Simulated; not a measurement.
# Ce2Zn4Mg2, r2SCAN: a self-consistent calculation at fixed positions

Program: an electronic-structure code (development build), plane waves with its own PAW datasets. The cell matches entry 2214423 of the Crystallography Open Database, at 0.971 times its volume per atom.

## Input

Lengths are in Å, energies in eV and positions fractional. Keys for the starting density, mixing and convergence are left out.

```yaml
crystal:
  lattice:
    - [3.48405179, 3.48405179, 6.96810358]
    - [6.96810358, 3.48405179, 3.48405179]
    - [3.48405179, 6.96810358, 3.48405179]
  atoms:
    - { symbol: Ce, position: [0.0, 0.0, 0.0], spin: 1.0 }
    - { symbol: Ce, position: [0.5, 0.5, 0.5], spin: -1.0 }
    - { symbol: Zn, position: [0.125, 0.125, 0.125] }
    - { symbol: Zn, position: [0.625, 0.625, 0.625] }
    - { symbol: Zn, position: [0.375, 0.375, 0.375] }
    - { symbol: Zn, position: [0.875, 0.875, 0.875] }
    - { symbol: Mg, position: [0.25, 0.25, 0.25] }
    - { symbol: Mg, position: [0.75, 0.75, 0.75] }
kpoints:
  mp_grid: { grid: [4, 4, 4], shift: [0.0, 0.0, 0.0] }
magnetization:
  spin_polarized: true
scf:
  occupations: { method: fermi_dirac, width: 0.0491 }
hamiltonian:
  pseudopotentials: { kind: paw }
  xc: r2scan
basis:
  ecutwfc: 500
```

## Result

- Free energy: -30337.4756 eV per cell, -3792.1844 eV per atom (its zero depends on the PAW datasets)
- Energy extrapolated to zero smearing: -30337.4596 eV per cell
- Valence electrons: 92
- k-points at the start of the run: 13
- Spin: collinear
- Total spin moment of the cell: about 0.0 μB

Electrons near each atom are the smooth valence density's integral over a sphere (radii in Å: Ce 1.40, Zn 1.40, Mg 1.40). The spheres may overlap, only waves up to 11 Å⁻¹ are summed, and the values aren't ionic charges. The spin moments are the program's own, from other spheres that don't overlap.

| Atom | Electrons | Spin moment, μB |
|---|---|---|
| Ce 1 | 9.32 | 0.95 |
| Ce 2 | 9.32 | -0.95 |
| Zn 3 | 11.24 | -0.01 |
| Zn 4 | 11.24 | 0.01 |
| Zn 5 | 11.24 | 0.01 |
| Zn 6 | 11.24 | -0.01 |
| Mg 7 | 8.86 | 0.00 |
| Mg 8 | 8.86 | 0.00 |

Long-wave Fourier components of the smooth valence density, as its integral over the cell times exp(-iG·r), in electrons:

| h k l | d, Å | Re | Im |
|---|---|---|---|
| 2 2 2 | 4.023 | -2.48 | 0.00 |
| 0 1 1 | 4.023 | -2.46 | 0.00 |
| 1 0 1 | 4.023 | -2.46 | 0.00 |
| 1 1 0 | 4.023 | -2.46 | 0.00 |
| 1 2 1 | 3.484 | -10.1 | 0.00 |
| 1 1 2 | 3.484 | -10.1 | 0.00 |
| 2 1 1 | 3.484 | -10.1 | 0.00 |
| 0 1 -1 | 2.464 | 48.7 | 0.00 |
| 2 3 3 | 2.464 | 48.7 | 0.00 |
| 1 0 -1 | 2.464 | 48.7 | 0.00 |
| 1 -1 0 | 2.464 | 48.7 | 0.00 |
| 3 2 3 | 2.464 | 48.7 | 0.00 |
| 3 3 2 | 2.464 | 48.7 | 0.00 |
| 2 3 1 | 2.101 | -8.00 | 0.00 |

This state isn't known to be the ground state. An open f shell has many self-consistent states, and a run often ends in a higher one.
